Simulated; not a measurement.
# YCd2Au, PBE: a self-consistent calculation at fixed positions

Program: an electronic-structure code (development build), plane waves with its own PAW datasets. The cell is a known structure type with other elements put in, then strained and with its atoms displaced. It was generated, and needn't be a real material.

## Input

Lengths are in Å, energies in eV and positions fractional. Keys for the starting density, mixing and convergence are left out.

```yaml
crystal:
  lattice:
    - [-0.014047, 3.501834, 3.484478]
    - [3.507563, 0.00598, 3.464451]
    - [3.525015, 3.499258, -0.011472]
  atoms:
    - { symbol: "Y", position: [0.028718, 0.018837, 0.981524] }
    - { symbol: Cd, position: [0.26425, 0.208528, 0.246608] }
    - { symbol: Cd, position: [0.79438, 0.744634, 0.722219] }
    - { symbol: Au, position: [0.48635, 0.513625, 0.501676] }
kpoints:
  mp_grid: { grid: [5, 5, 5], shift: [0.5, 0.5, 0.5] }
magnetization:
  spin_polarized: false
scf:
  occupations: { method: fermi_dirac }
  lower_state_search: "off"
hamiltonian:
  pseudopotentials: { kind: paw }
  xc: pbe
basis:
  ecutwfc: 420
```

## Result

- Free energy: -33508.1685 eV per cell, -8377.0421 eV per atom (its zero depends on the PAW datasets)
- Energy extrapolated to zero smearing: -33508.1455 eV per cell
- Valence electrons: 70
- k-points at the start of the run: 63
- Spin: not polarised

Electrons near each atom are the smooth valence density's integral over a sphere (radii in Å: Y 1.40, Cd 1.40, Au 1.40). The spheres may overlap, only waves up to 11 Å⁻¹ are summed, and the values aren't ionic charges.

| Atom | Electrons |
|---|---|
| Y 1 | 8.92 |
| Cd 2 | 18.87 |
| Cd 3 | 18.86 |
| Au 4 | 17.78 |

Long-wave Fourier components of the smooth valence density, as its integral over the cell times exp(-iG·r), in electrons:

| h k l | d, Å | Re | Im |
|---|---|---|---|
| 1 0 0 | 4.056 | -4.62 | -3.05 |
| 0 0 1 | 4.052 | -9.96 | 0.73 |
| 1 1 1 | 4.034 | -11.7 | -1.39 |
| 0 1 0 | 4.025 | -3.96 | 0.93 |
| 0 1 1 | 3.523 | -9.35 | -8.48 |
| 1 0 1 | 3.498 | -10.1 | 3.13 |
| 1 1 0 | 3.480 | -9.82 | -0.75 |
| 1 0 -1 | 2.487 | 35.4 | -6.62 |
| 1 1 2 | 2.483 | 36.4 | 3.20 |
| 1 -1 0 | 2.481 | 35.4 | -6.14 |
| 2 1 1 | 2.470 | 35.5 | -3.46 |
| 1 2 1 | 2.465 | 35.1 | 2.52 |
| 0 1 -1 | 2.464 | 35.9 | -0.53 |
| 0 1 2 | 2.126 | -3.74 | 1.45 |

This state isn't known to be the ground state.
